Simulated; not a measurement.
# Sn2Hf2Pd2Se, r2SCAN: a self-consistent calculation at fixed positions

Program: an electronic-structure code (development build), plane waves with its own PAW datasets. The cell is a crystal's, with a point defect. It was generated, and needn't be a real material.

## Input

Lengths are in Å, energies in eV and positions fractional. Keys for the starting density, mixing and convergence are left out.

```yaml
crystal:
  lattice:
    - [-3.3569, 6.744548, 3.331593]
    - [3.40955, -0.046592, 3.477428]
    - [3.314412, 3.326757, 0.048546]
  atoms:
    - { symbol: Sn, position: [0.204298, 0.739905, 0.518801] }
    - { symbol: Sn, position: [0.74977, 0.242569, 0.51847] }
    - { symbol: Hf, position: [0.985034, 0.017308, 0.961871] }
    - { symbol: Hf, position: [0.518611, 0.485216, 0.008616] }
    - { symbol: Pd, position: [0.119682, 0.296683, 0.32948] }
    - { symbol: Pd, position: [0.632811, 0.867178, 0.293737] }
    - { symbol: Se, position: [0.367003, 0.131684, 0.75196] }
kpoints:
  mp_grid: { grid: [3, 4, 5], shift: [0.5, 0.5, 0.0] }
magnetization:
  spin_polarized: false
scf:
  occupations: { method: fermi_dirac }
  lower_state_search: "off"
hamiltonian:
  pseudopotentials: { kind: paw }
  xc: r2scan
basis:
  ecutwfc: 500
```

## Result

- Free energy: -62994.9910 eV per cell, -8999.2844 eV per atom (its zero depends on the PAW datasets)
- Energy extrapolated to zero smearing: -62994.9319 eV per cell
- Valence electrons: 132
- k-points at the start of the run: 30
- Spin: not polarised

Electrons near each atom are the smooth valence density's integral over a sphere (radii in Å: Sn 1.40, Hf 1.40, Pd 1.40, Se 1.40). The spheres may overlap, only waves up to 11 Å⁻¹ are summed, and the values aren't ionic charges.

| Atom | Electrons |
|---|---|
| Sn 1 | 12.28 |
| Sn 2 | 12.27 |
| Hf 3 | 23.86 |
| Hf 4 | 23.70 |
| Pd 5 | 17.51 |
| Pd 6 | 17.38 |
| Se 7 | 15.08 |

Long-wave Fourier components of the smooth valence density, as its integral over the cell times exp(-iG·r), in electrons:

| h k l | d, Å | Re | Im |
|---|---|---|---|
| 1 0 0 | 7.736 | -5.40 | -4.50 |
| 0 1 0 | 4.162 | 14.0 | -16.8 |
| 0 1 1 | 4.059 | 7.11 | 8.48 |
| 1 0 1 | 4.029 | 4.91 | 3.25 |
| 1 -1 0 | 3.980 | 28.4 | 11.9 |
| 1 1 1 | 3.907 | 23.3 | 15.9 |
| 2 0 0 | 3.868 | 19.1 | -21.3 |
| 0 0 1 | 3.833 | 9.41 | -6.79 |
| 1 1 0 | 3.415 | 19.3 | -3.75 |
| 2 0 1 | 3.361 | 16.6 | 14.3 |
| 1 -1 -1 | 3.347 | 17.3 | -3.95 |
| 2 -1 0 | 3.132 | -11.7 | 13.7 |
| 2 1 1 | 3.104 | -16.3 | 19.0 |
| 1 0 -1 | 3.043 | -14.1 | 6.57 |

This state isn't known to be the ground state.
